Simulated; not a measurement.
# Ge3Zn3Li3CoSmO3, PBE: a self-consistent calculation at fixed positions

Program: an electronic-structure code (development build), plane waves with its own PAW datasets. The cell is a stack of two films. It was generated, and needn't be a real material.

## Input

Lengths are in Å, energies in eV and positions fractional. Keys for the starting density, mixing and convergence are left out.

```yaml
crystal:
  lattice:
    - [3.965701, 0.016019, 0.012798]
    - [-1.071446, -3.583795, -0.014461]
    - [0.045307, 0.042131, 13.976175]
  atoms:
    - { symbol: Ge, position: [0.370723, 0.35297, 0.639089] }
    - { symbol: Zn, position: [0.415035, 0.419862, 0.157944] }
    - { symbol: Zn, position: [0.394399, 0.39224, 0.442132] }
    - { symbol: Li, position: [0.726968, 0.029801, 0.296992] }
    - { symbol: Zn, position: [0.108803, 0.713415, 0.637987] }
    - { symbol: Li, position: [0.745992, 0.03799, 0.07089] }
    - { symbol: Li, position: [0.747199, 0.067508, 0.535528] }
    - { symbol: Ge, position: [0.074556, 0.667461, 0.187401] }
    - { symbol: Ge, position: [0.045545, 0.667664, 0.388614] }
    - { symbol: Co, position: [0.329603, 0.059987, 0.913874] }
    - { symbol: Sm, position: [0.832612, 0.596185, 0.797435] }
    - { symbol: O, position: [0.860467, 0.157498, 0.903142] }
    - { symbol: O, position: [0.326657, 0.104594, 0.792041] }
    - { symbol: O, position: [0.328784, 0.632478, 0.917661] }
kpoints:
  mp_grid: { grid: [5, 5, 2], shift: [0.5, 0.5, 0.5] }
magnetization:
  spin_polarized: false
scf:
  occupations: { method: fermi_dirac }
  lower_state_search: "off"
hamiltonian:
  pseudopotentials: { kind: paw }
  xc: pbe
basis:
  ecutwfc: 420
```

## Result

- Free energy: -38519.2110 eV per cell, -2751.3722 eV per atom (its zero depends on the PAW datasets)
- Energy extrapolated to zero smearing: -38518.7990 eV per cell
- Valence electrons: 138
- k-points at the start of the run: 25
- Spin: not polarised

Electrons near each atom are the smooth valence density's integral over a sphere (radii in Å: Ge 1.40, Zn 1.40, Li 1.40, Co 1.39, Sm 1.40, O 0.95). The spheres may overlap, only waves up to 11 Å⁻¹ are summed, and the values aren't ionic charges.

| Atom | Electrons |
|---|---|
| Ge 1 | 13.59 |
| Zn 2 | 11.93 |
| Zn 3 | 11.60 |
| Li 4 | 2.83 |
| Zn 5 | 12.13 |
| Li 6 | 2.71 |
| Li 7 | 2.89 |
| Ge 8 | 13.51 |
| Ge 9 | 13.17 |
| Co 10 | 18.48 |
| Sm 11 | 13.98 |
| O 12 | 5.63 |
| O 13 | 5.75 |
| O 14 | 5.76 |

Long-wave Fourier components of the smooth valence density, as its integral over the cell times exp(-iG·r), in electrons:

| h k l | d, Å | Re | Im |
|---|---|---|---|
| 0 0 1 | 13.976 | 3.16 | 16.0 |
| 0 0 2 | 6.988 | -9.42 | 10.4 |
| 0 0 3 | 4.659 | -15.3 | 9.39 |
| 1 0 0 | 3.795 | 1.25 | -34.1 |
| 1 0 1 | 3.666 | -3.47 | -4.27 |
| 1 0 -1 | 3.658 | -7.85 | 8.01 |
| 0 1 0 | 3.579 | -21.0 | 4.37 |
| 0 0 4 | 3.494 | -39.4 | 36.1 |
| 0 1 -1 | 3.473 | 9.18 | -14.7 |
| 0 1 1 | 3.462 | 26.1 | 6.87 |
| 1 0 2 | 3.341 | -16.6 | -2.89 |
| 1 0 -2 | 3.329 | -6.99 | -7.90 |
| 0 1 -2 | 3.194 | 10.5 | -27.3 |
| 0 1 2 | 3.178 | 11.9 | 4.31 |

This state isn't known to be the ground state.
